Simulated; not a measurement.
# Ba2As4, PBE with spin-orbit coupling: a self-consistent calculation at fixed positions

Program: an electronic-structure code (development build), plane waves with its own PAW datasets. The cell is a known structure type with other elements put in, then strained and with its atoms displaced. It was generated, and needn't be a real material.

## Input

Lengths are in Å, energies in eV and positions fractional. Keys for the starting density, mixing and convergence are left out.

```yaml
crystal:
  lattice:
    - [5.043538, 0.111496, -0.197692]
    - [0.093834, 3.988641, 0.170064]
    - [-2.19339, 0.319995, 8.535664]
  atoms:
    - { symbol: Ba, position: [0.408969, 0.221924, 0.291388] }
    - { symbol: Ba, position: [0.562363, 0.760661, 0.714532] }
    - { symbol: As, position: [0.819564, 0.246009, 0.022585] }
    - { symbol: As, position: [0.157894, 0.791766, 0.971891] }
    - { symbol: As, position: [0.012524, 0.24117, 0.610485] }
    - { symbol: As, position: [0.926557, 0.779821, 0.383428] }
kpoints:
  mp_grid: { grid: [4, 5, 2], shift: [0.5, 0.0, 0.5] }
magnetization:
  noncollinear: true
  spin_orbit: true
scf:
  occupations: { method: fermi_dirac, width: 0.0242 }
hamiltonian:
  pseudopotentials: { kind: paw_fr }
  xc: pbe
basis:
  ecutwfc: 420
```

## Result

- Free energy: -31337.3891 eV per cell, -5222.8982 eV per atom (its zero depends on the PAW datasets)
- Energy extrapolated to zero smearing: -31337.3883 eV per cell
- Valence electrons: 80
- k-points at the start of the run: 20
- Spin: spinor wavefunctions, with every site's spin moment under 0.01 μB

Electrons near each atom are the smooth valence density's integral over a sphere (radii in Å: Ba 1.40, As 1.40). The spheres may overlap, only waves up to 11 Å⁻¹ are summed, and the values aren't ionic charges.

| Atom | Electrons |
|---|---|
| Ba 1 | 7.43 |
| Ba 2 | 7.43 |
| As 3 | 13.87 |
| As 4 | 13.86 |
| As 5 | 13.89 |
| As 6 | 13.91 |

Long-wave Fourier components of the smooth valence density, as its integral over the cell times exp(-iG·r), in electrons:

| h k l | d, Å | Re | Im |
|---|---|---|---|
| 0 0 1 | 8.419 | 2.48 | 0.15 |
| 1 0 -1 | 4.836 | -5.57 | -2.55 |
| 1 0 0 | 4.827 | 25.1 | 4.51 |
| 0 0 2 | 4.209 | 16.3 | 1.29 |
| 0 1 0 | 3.974 | 7.45 | -0.52 |
| 1 0 -2 | 3.757 | 18.9 | 2.27 |
| 1 0 1 | 3.746 | -0.65 | -1.57 |
| 0 1 1 | 3.722 | 2.91 | -0.91 |
| 0 1 -1 | 3.478 | -1.75 | 1.11 |
| 1 1 0 | 3.175 | 12.2 | -1.93 |
| 1 1 -1 | 3.096 | 4.44 | -3.28 |
| 1 -1 -1 | 3.045 | -5.77 | -1.25 |
| 0 1 2 | 3.026 | -20.7 | 0.88 |
| 1 -1 0 | 2.972 | -5.93 | -0.98 |

This state isn't known to be the ground state.
